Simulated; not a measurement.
# Zr4Cl4, a composed functional: a self-consistent calculation at fixed positions

Program: an electronic-structure code (development build), plane waves with its own PAW datasets. The cell is a known structure type with other elements put in, at an estimated volume. It was generated, and needn't be a real material.

## Input

Lengths are in Å, energies in eV and positions fractional. Keys for the starting density, mixing and convergence are left out.

```yaml
crystal:
  lattice:
    - [1.997185, 3.459225, 0.0]
    - [-1.997185, 3.459225, 0.0]
    - [0.0, 0.0, 13.510922]
  atoms:
    - { symbol: Zr, position: [0.33333, 0.33334, 0.117] }
    - { symbol: Zr, position: [0.66666, 0.66667, 0.617] }
    - { symbol: Zr, position: [0.33333, 0.33334, 0.383] }
    - { symbol: Zr, position: [0.66667, 0.66667, 0.883] }
    - { symbol: Cl, position: [0.0, 0.0, 0.0] }
    - { symbol: Cl, position: [0.0, 0.0, 0.5] }
    - { symbol: Cl, position: [0.66667, 0.66666, 0.25] }
    - { symbol: Cl, position: [0.33334, 0.33333, 0.75] }
kpoints:
  mp_grid: { grid: [3, 3, 1], shift: [0, 0, 0] }
magnetization:
  spin_polarized: false
scf:
  occupations: { method: fermi_dirac, width: 0.0102 }
hamiltonian:
  pseudopotentials: { kind: paw }
  xc:
    exchange: pbe
    correlation: pbe
    exx: { coeff: 0.192, omega: 0.32 }
basis:
  ecutwfc: 420
```

## Result

The hybrid ran on the mesh above. Its free energy and density were then corrected to a 5×5×2 mesh, by adding the change that a PBE run showed between the two meshes.

- Free energy: -21062.2531 eV per cell, -2632.7816 eV per atom (its zero depends on the PAW datasets)
- Valence electrons: 76
- k-points at the start of the run: 3
- Spin: not polarised

Electrons near each atom are the smooth valence density's integral over a sphere (radii in Å: Zr 1.40, Cl 1.28). The spheres may overlap, only waves up to 11 Å⁻¹ are summed, and the values aren't ionic charges.

| Atom | Electrons |
|---|---|
| Zr 1 | 9.85 |
| Zr 2 | 9.85 |
| Zr 3 | 9.85 |
| Zr 4 | 9.85 |
| Cl 5 | 6.32 |
| Cl 6 | 6.32 |
| Cl 7 | 6.22 |
| Cl 8 | 6.22 |

Long-wave Fourier components of the smooth valence density, as its integral over the cell times exp(-iG·r), in electrons:

| h k l | d, Å | Re | Im |
|---|---|---|---|
| 0 0 2 | 6.755 | 4.07 | 0.00 |
| 1 1 0 | 3.459 | -9.57 | 0.00 |
| 0 1 0 | 3.459 | -9.57 | 0.00 |
| 1 0 0 | 3.459 | -9.57 | 0.00 |
| 0 0 4 | 3.378 | -10.1 | 0.00 |
| 1 1 1 | 3.351 | 8.48 | 0.00 |
| 1 1 -1 | 3.351 | -8.48 | 0.00 |
| 0 1 1 | 3.351 | -8.48 | 0.00 |
| 0 1 -1 | 3.351 | 8.48 | 0.00 |
| 1 0 1 | 3.351 | -8.48 | 0.00 |
| 1 0 -1 | 3.351 | 8.48 | 0.00 |
| 0 1 2 | 3.079 | 9.37 | 0.00 |
| 0 1 -2 | 3.079 | 9.37 | 0.00 |
| 1 0 2 | 3.079 | 9.37 | 0.00 |

This state isn't known to be the ground state.
